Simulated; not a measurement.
# SmAl2Si2, PBE: a self-consistent calculation at fixed positions

Program: an electronic-structure code (development build), plane waves with its own PAW datasets. The cell is a slab in vacuum. It was generated, and needn't be a real material.

## Input

Lengths are in Å, energies in eV and positions fractional. Keys for the starting density, mixing and convergence are left out.

```yaml
crystal:
  lattice:
    - [8.066883, 0.0, 0.0]
    - [-1.257028, -4.017426, 0.0]
    - [0.0, 0.0, 11.739809]
  atoms:
    - { symbol: Sm, position: [0.953371, 0.072711, 0.054887] }
    - { symbol: Al, position: [0.600006, 0.406444, 0.053032] }
    - { symbol: Al, position: [0.301559, 0.74324, 0.071905] }
    - { symbol: Si, position: [0.082973, 0.607168, 0.221922] }
    - { symbol: Si, position: [0.601982, 0.8756, 0.171851] }
kpoints:
  mp_grid: { grid: [3, 5, 1], shift: [0.5, 0.5, 0.0] }
magnetization:
  spin_polarized: true
scf:
  occupations: { method: fermi_dirac }
hamiltonian:
  pseudopotentials: { kind: paw }
  xc: pbe
basis:
  ecutwfc: 420
```

## Result

- Free energy: -10587.1670 eV per cell, -2117.4334 eV per atom (its zero depends on the PAW datasets)
- Energy extrapolated to zero smearing: -10586.9925 eV per cell
- Valence electrons: 30
- k-points at the start of the run: 8
- Spin: collinear
- Total spin moment of the cell: about 6.3 μB

Electrons near each atom are the smooth valence density's integral over a sphere (radii in Å: Sm 1.40, Al 1.40, Si 1.40). The spheres may overlap, only waves up to 11 Å⁻¹ are summed, and the values aren't ionic charges. The spin moments are the program's own, from other spheres that don't overlap.

| Atom | Electrons | Spin moment, μB |
|---|---|---|
| Sm 1 | 13.72 | 5.69 |
| Al 2 | 1.91 | 0.00 |
| Al 3 | 1.91 | 0.00 |
| Si 4 | 2.93 | 0.09 |
| Si 5 | 3.10 | 0.03 |

Long-wave Fourier components of the smooth valence density, as the integral over the cell of the density times exp(-iG·r), in electrons:

| h k l | d, Å | Re | Im |
|---|---|---|---|
| 0 0 1 | 11.740 | 21.6 | -14.2 |
| 1 0 0 | 7.699 | 11.1 | 3.57 |
| 1 0 1 | 6.438 | 10.3 | -0.43 |
| 1 0 -1 | 6.438 | 8.27 | 7.75 |
| 0 0 2 | 5.870 | 8.56 | -14.7 |
| 1 0 2 | 4.668 | 9.12 | -2.56 |
| 1 0 -2 | 4.668 | 4.26 | 8.28 |
| 1 -1 0 | 4.099 | 5.12 | 8.49 |
| 0 1 0 | 4.017 | 8.60 | -1.74 |
| 0 0 3 | 3.913 | 3.40 | -9.82 |
| 1 -1 1 | 3.870 | 9.90 | 6.68 |
| 1 -1 -1 | 3.870 | 2.62 | 7.46 |
| 2 0 0 | 3.849 | 9.61 | 2.22 |
| 0 1 1 | 3.801 | 9.13 | -5.76 |

This state isn't known to be the ground state. An open f shell has many self-consistent states, and a run often ends in a higher one.
